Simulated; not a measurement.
# TiSe2, r2SCAN: a self-consistent calculation at fixed positions

Program: an electronic-structure code (development build), plane waves with its own PAW datasets. The cell matches entry 1010276 of the Crystallography Open Database, at 1.004 times its volume per atom.

## Input

Lengths are in Å, energies in eV and positions fractional. Keys for the starting density, mixing and convergence are left out.

```yaml
crystal:
  lattice:
    - [3.53738043, 0.0, 0.0]
    - [-1.76869021, 3.06346356, 0.0]
    - [0.0, 0.0, 6.00243296]
  atoms:
    - { symbol: Ti, position: [0.0, 0.0, 0.0] }
    - { symbol: Se, position: [0.3333, 0.6667, 0.25] }
    - { symbol: Se, position: [0.6667, 0.3333, 0.75] }
kpoints:
  mp_grid: { grid: [6, 6, 3], shift: [0.0, 0.0, 0.0] }
magnetization:
  spin_polarized: false
scf:
  occupations: { method: fermi_dirac }
  lower_state_search: "off"
hamiltonian:
  pseudopotentials: { kind: paw }
  xc: r2scan
basis:
  ecutwfc: 500
```

## Result

- Free energy: -13464.5009 eV per cell, -4488.1670 eV per atom (its zero depends on the PAW datasets)
- Energy extrapolated to zero smearing: -13464.4841 eV per cell
- Valence electrons: 44
- k-points at the start of the run: 34
- Spin: not polarised

Electrons near each atom are the smooth valence density's integral over a sphere (radii in Å: Ti 1.40, Se 1.40). The spheres may overlap, only waves up to 11 Å⁻¹ are summed, and the values aren't ionic charges.

| Atom | Electrons |
|---|---|
| Ti 1 | 11.01 |
| Se 2 | 15.14 |
| Se 3 | 15.14 |

Long-wave Fourier components of the smooth valence density, as its integral over the cell times exp(-iG·r), in electrons:

| h k l | d, Å | Re | Im |
|---|---|---|---|
| 0 0 1 | 6.002 | 10.2 | 0.00 |
| 1 0 0 | 3.063 | -3.72 | 0.00 |
| 0 1 0 | 3.063 | -3.72 | 0.00 |
| 1 -1 0 | 3.063 | -3.74 | 0.00 |
| 0 0 2 | 3.001 | -14.6 | 0.00 |
| 1 0 1 | 2.729 | -11.1 | 0.00 |
| 1 0 -1 | 2.729 | 24.3 | 0.00 |
| 0 1 1 | 2.729 | 24.3 | 0.00 |
| 0 1 -1 | 2.729 | -11.1 | 0.00 |
| 1 -1 1 | 2.729 | 24.3 | 0.00 |
| 1 -1 -1 | 2.729 | -11.1 | 0.00 |
| 0 1 2 | 2.144 | 13.6 | 0.00 |
| 0 1 -2 | 2.144 | 13.4 | 0.00 |
| 1 0 2 | 2.144 | 13.4 | 0.00 |

This state isn't known to be the ground state.
